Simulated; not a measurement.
# Eu2S2, a composed functional: a self-consistent calculation at fixed positions

Program: an electronic-structure code (development build), plane waves with its own PAW datasets. The cell is a known structure type with other elements put in, at an estimated volume. It was generated, and needn't be a real material.

## Input

Lengths are in Å, energies in eV and positions fractional. Keys for the starting density, mixing and convergence are left out.

```yaml
crystal:
  lattice:
    - [4.024103, 0.0, 0.0]
    - [0.0, 4.024103, 0.0]
    - [0.0, 0.0, 7.152701]
  atoms:
    - { symbol: Eu, position: [0.0, 0.5, 0.19], spin: 7.0 }
    - { symbol: Eu, position: [0.5, 0.0, 0.81], spin: 7.0 }
    - { symbol: S, position: [0.0, 0.5, 0.69], spin: 0.0 }
    - { symbol: S, position: [0.5, 0.0, 0.31], spin: 0.0 }
kpoints:
  mp_grid: { grid: [5, 5, 3], shift: [0, 0, 0] }
magnetization:
  spin_polarized: true
scf:
  occupations: { method: fermi_dirac }
hamiltonian:
  pseudopotentials: { kind: paw }
  xc:
    exchange: pbe
    correlation: pbe
    exx: { coeff: 0.369, omega: 0.234 }
basis:
  ecutwfc: 420
```

## Result

- Free energy: -19352.8328 eV per cell, -4838.2082 eV per atom (its zero depends on the PAW datasets)
- Energy extrapolated to zero smearing: -19352.8328 eV per cell
- Valence electrons: 46
- k-points at the start of the run: 12
- Spin: collinear
- Total spin moment of the cell: about 14.0 μB

Electrons near each atom are the smooth valence density's integral over a sphere (radii in Å: Eu 1.40, S 1.32). The spheres may overlap, only waves up to 11 Å⁻¹ are summed, and the values aren't ionic charges. The spin moments are the program's own, from other spheres that don't overlap.

| Atom | Electrons | Spin moment, μB |
|---|---|---|
| Eu 1 | 14.82 | 6.92 |
| Eu 2 | 14.82 | 6.92 |
| S 3 | 5.30 | -0.08 |
| S 4 | 5.30 | -0.08 |

Long-wave Fourier components of the smooth valence density, as its integral over the cell times exp(-iG·r), in electrons:

| h k l | d, Å | Re | Im |
|---|---|---|---|
| 0 0 1 | 7.153 | 6.98 | 0.00 |
| 0 0 2 | 3.576 | -21.7 | 0.00 |
| 0 1 1 | 3.507 | 0.00 | 14.1 |
| 0 1 -1 | 3.507 | 0.00 | -14.1 |
| 1 0 1 | 3.507 | 0.00 | -14.1 |
| 1 0 -1 | 3.507 | 0.00 | 14.1 |
| 1 1 0 | 2.845 | -23.6 | 0.00 |
| 1 -1 0 | 2.845 | -23.6 | 0.00 |
| 0 1 2 | 2.673 | 0.00 | 15.0 |
| 0 1 -2 | 2.673 | 0.00 | -15.0 |
| 1 0 2 | 2.673 | 0.00 | -15.0 |
| 1 0 -2 | 2.673 | 0.00 | 15.0 |
| 1 1 1 | 2.644 | -5.21 | 0.00 |
| 1 1 -1 | 2.644 | -5.21 | 0.00 |

This state isn't known to be the ground state.
